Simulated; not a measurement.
# LaAgGe3, PBE: a self-consistent calculation at fixed positions

Program: an electronic-structure code (development build), plane waves with its own PAW datasets. The cell is a known structure type with other elements put in, then strained and with its atoms displaced. It was generated, and needn't be a real material.

## Input

Lengths are in Å, energies in eV and positions fractional. Keys for the starting density, mixing and convergence are left out.

```yaml
crystal:
  lattice:
    - [0.006259, 4.299932, 0.020953]
    - [4.389177, 0.006259, -0.022123]
    - [2.224698, 2.127542, -5.22743]
  atoms:
    - { symbol: La, position: [0.139293, 0.145228, 0.724048] }
    - { symbol: Ag, position: [0.523815, 0.507304, 0.954758] }
    - { symbol: Ge, position: [0.887336, 0.39272, 0.241312] }
    - { symbol: Ge, position: [0.375541, 0.885703, 0.240025] }
    - { symbol: Ge, position: [0.757093, 0.746719, 0.491147] }
kpoints:
  mp_grid: { grid: [5, 5, 4], shift: [0.0, 0.0, 0.0] }
magnetization:
  spin_polarized: false
scf:
  occupations: { method: fermi_dirac }
  lower_state_search: "off"
hamiltonian:
  pseudopotentials: { kind: paw }
  xc: pbe
basis:
  ecutwfc: 420
```

## Result

- Free energy: -26726.6708 eV per cell, -5345.3342 eV per atom (its zero depends on the PAW datasets)
- Energy extrapolated to zero smearing: -26726.6239 eV per cell
- Valence electrons: 72
- k-points at the start of the run: 51
- Spin: not polarised

Electrons near each atom are the smooth valence density's integral over a sphere (radii in Å: La 1.40, Ag 1.40, Ge 1.40). The spheres may overlap, only waves up to 11 Å⁻¹ are summed, and the values aren't ionic charges.

| Atom | Electrons |
|---|---|
| La 1 | 8.23 |
| Ag 2 | 18.38 |
| Ge 3 | 13.07 |
| Ge 4 | 13.07 |
| Ge 5 | 13.27 |

Long-wave Fourier components of the smooth valence density, as its integral over the cell times exp(-iG·r), in electrons:

| h k l | d, Å | Re | Im |
|---|---|---|---|
| 0 0 1 | 5.226 | 3.80 | -12.9 |
| 0 1 1 | 4.062 | -9.19 | -9.89 |
| 0 1 0 | 4.032 | -11.8 | 7.48 |
| 1 0 0 | 3.990 | -9.88 | 8.18 |
| 1 0 1 | 3.963 | -11.4 | -9.30 |
| 1 1 1 | 3.076 | 7.14 | 2.63 |
| 1 -1 0 | 3.067 | 7.02 | -2.77 |
| 0 1 2 | 2.743 | -13.8 | 4.69 |
| 1 0 -1 | 2.720 | -13.9 | -5.46 |
| 0 1 -1 | 2.715 | -14.5 | -7.05 |
| 1 0 2 | 2.694 | -14.5 | 6.55 |
| 1 -1 -1 | 2.662 | 1.07 | -24.4 |
| 1 1 2 | 2.651 | 1.54 | 24.4 |
| 1 1 0 | 2.651 | -0.79 | -22.8 |

This state isn't known to be the ground state.
